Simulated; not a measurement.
# Dy4Au4Sb4, r2SCAN: a self-consistent calculation at fixed positions

Program: an electronic-structure code (development build), plane waves with its own PAW datasets. The cell is a known structure type with other elements put in, at an estimated volume. It was generated, and needn't be a real material.

## Input

Lengths are in Å, energies in eV and positions fractional. Keys for the starting density, mixing and convergence are left out.

```yaml
crystal:
  lattice:
    - [4.46457369, 0.0, 8.01758038]
    - [-2.23228734, 3.86643972, 0.0]
    - [4.46457369, 0.0, -8.01758038]
  atoms:
    - { symbol: Dy, position: [0.125, 0.0, 0.875], spin: 5.0 }
    - { symbol: Dy, position: [0.625, 0.0, 0.375], spin: -5.0 }
    - { symbol: Dy, position: [0.375, 0.0, 0.625], spin: 5.0 }
    - { symbol: Dy, position: [0.875, 0.0, 0.125], spin: -5.0 }
    - { symbol: Au, position: [0.18865, 0.6667, 0.14465] }
    - { symbol: Au, position: [0.68865, 0.6667, 0.64465] }
    - { symbol: Au, position: [0.1053, 0.3333, 0.5613] }
    - { symbol: Au, position: [0.6053, 0.3333, 0.0613] }
    - { symbol: Sb, position: [0.40665, 0.6667, 0.92665] }
    - { symbol: Sb, position: [0.90665, 0.6667, 0.42665] }
    - { symbol: Sb, position: [0.3233, 0.3333, 0.3433] }
    - { symbol: Sb, position: [0.8233, 0.3333, 0.8433] }
kpoints:
  mp_grid: { grid: [3, 5, 3], shift: [0.0, 0.0, 0.0] }
magnetization:
  spin_polarized: true
scf:
  occupations: { method: gaussian, width: 0.0298 }
hamiltonian:
  pseudopotentials: { kind: paw }
  xc: r2scan
basis:
  ecutwfc: 500
```

## Result

- Free energy: -121133.4855 eV per cell, -10094.4571 eV per atom (its zero depends on the PAW datasets)
- Energy extrapolated to zero smearing: -121133.4831 eV per cell
- Valence electrons: 216
- k-points at the start of the run: 23
- Spin: collinear

Electrons near each atom are the smooth valence density's integral over a sphere (radii in Å: Dy 1.40, Au 1.40, Sb 1.40). The spheres may overlap, only waves up to 11 Å⁻¹ are summed, and the values aren't ionic charges. The spin moments are the program's own, from other spheres that don't overlap.

| Atom | Electrons | Spin moment, μB |
|---|---|---|
| Dy 1 | 17.85 | 4.49 |
| Dy 2 | 17.85 | -4.49 |
| Dy 3 | 17.84 | 4.50 |
| Dy 4 | 17.84 | -4.49 |
| Au 5 | 18.12 | 0.00 |
| Au 6 | 18.12 | 0.00 |
| Au 7 | 18.12 | 0.00 |
| Au 8 | 18.12 | 0.00 |
| Sb 9 | 13.40 | 0.00 |
| Sb 10 | 13.40 | 0.00 |
| Sb 11 | 13.40 | 0.00 |
| Sb 12 | 13.41 | 0.00 |

Long-wave Fourier components of the smooth valence density, as its integral over the cell times exp(-iG·r), in electrons:

| h k l | d, Å | Re | Im |
|---|---|---|---|
| 2 0 -2 | 4.009 | 30.9 | -19.4 |
| 0 1 0 | 3.866 | 9.21 | -0.01 |
| 1 -1 1 | 3.866 | 9.18 | -0.03 |
| 1 0 1 | 3.866 | 9.19 | -0.02 |
| 1 1 -1 | 3.483 | 16.9 | 9.66 |
| 1 -1 -1 | 3.483 | -16.9 | -9.67 |
| 0 1 -2 | 3.483 | -16.9 | -9.66 |
| 2 -1 0 | 3.483 | 16.9 | 9.66 |
| 0 0 2 | 3.483 | 16.9 | -9.66 |
| 2 0 0 | 3.483 | -16.9 | -9.66 |
| 2 1 -2 | 2.783 | -82.5 | 7.29 |
| 2 -1 -2 | 2.783 | -82.5 | 7.28 |
| 1 1 -3 | 2.783 | -82.5 | 7.29 |
| 3 -1 -1 | 2.783 | -82.5 | 7.28 |

This state isn't known to be the ground state. An open f shell has many self-consistent states, and a run often ends in a higher one.
